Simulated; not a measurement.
# CoSe, r2SCAN: a self-consistent calculation at fixed positions

Program: an electronic-structure code (development build), plane waves with its own PAW datasets. The cell is a known structure type with other elements put in, at an estimated volume. It was generated, and needn't be a real material.

## Input

Lengths are in Å, energies in eV and positions fractional. Keys for the starting density, mixing and convergence are left out.

```yaml
crystal:
  lattice:
    - [0.0, 2.61747104, 2.61747104]
    - [2.61747104, 0.0, 2.61747104]
    - [2.61747104, 2.61747104, 0.0]
  atoms:
    - { symbol: Co, position: [0.0, 0.0, 0.0], spin: 3.0 }
    - { symbol: Se, position: [0.5, 0.5, 0.5] }
kpoints:
  mp_grid: { grid: [6, 6, 6], shift: [0.0, 0.0, 0.0] }
magnetization:
  spin_polarized: true
scf:
  occupations: { method: fermi_dirac }
hamiltonian:
  pseudopotentials: { kind: paw }
  xc: r2scan
basis:
  ecutwfc: 500
```

## Result

- Free energy: -10609.7337 eV per cell, -5304.8669 eV per atom (its zero depends on the PAW datasets)
- Energy extrapolated to zero smearing: -10609.7060 eV per cell
- Valence electrons: 33
- k-points at the start of the run: 112 (the crystal's symmetry wasn't imposed)
- Spin: collinear
- Total spin moment of the cell: about 2.5 μB

Electrons near each atom are the smooth valence density's integral over a sphere (radii in Å: Co 1.39, Se 1.40). The spheres may overlap, only waves up to 11 Å⁻¹ are summed, and the values aren't ionic charges. The spin moments are the program's own, from other spheres that don't overlap.

| Atom | Electrons | Spin moment, μB |
|---|---|---|
| Co 1 | 16.11 | 2.31 |
| Se 2 | 15.10 | 0.07 |

Long-wave Fourier components of the smooth valence density, as the integral over the cell of the density times exp(-iG·r), in electrons:

| h k l | d, Å | Re | Im |
|---|---|---|---|
| 0 0 1 | 3.022 | 1.57 | 0.00 |
| 0 1 0 | 3.022 | 1.59 | 0.00 |
| 1 0 0 | 3.022 | 1.57 | 0.00 |
| 1 1 1 | 3.022 | 1.57 | 0.00 |
| 0 1 1 | 2.618 | 21.5 | 0.00 |
| 1 0 1 | 2.618 | 21.5 | 0.00 |
| 1 1 0 | 2.618 | 21.5 | 0.00 |
| 0 1 -1 | 1.851 | 16.2 | 0.00 |
| 1 0 -1 | 1.851 | 16.1 | 0.00 |
| 1 1 2 | 1.851 | 16.1 | 0.00 |
| 1 2 1 | 1.851 | 16.2 | 0.00 |
| 1 -1 0 | 1.851 | 16.2 | 0.00 |
| 2 1 1 | 1.851 | 16.1 | 0.00 |
| 0 1 2 | 1.578 | 1.61 | 0.00 |

This state isn't known to be the ground state.
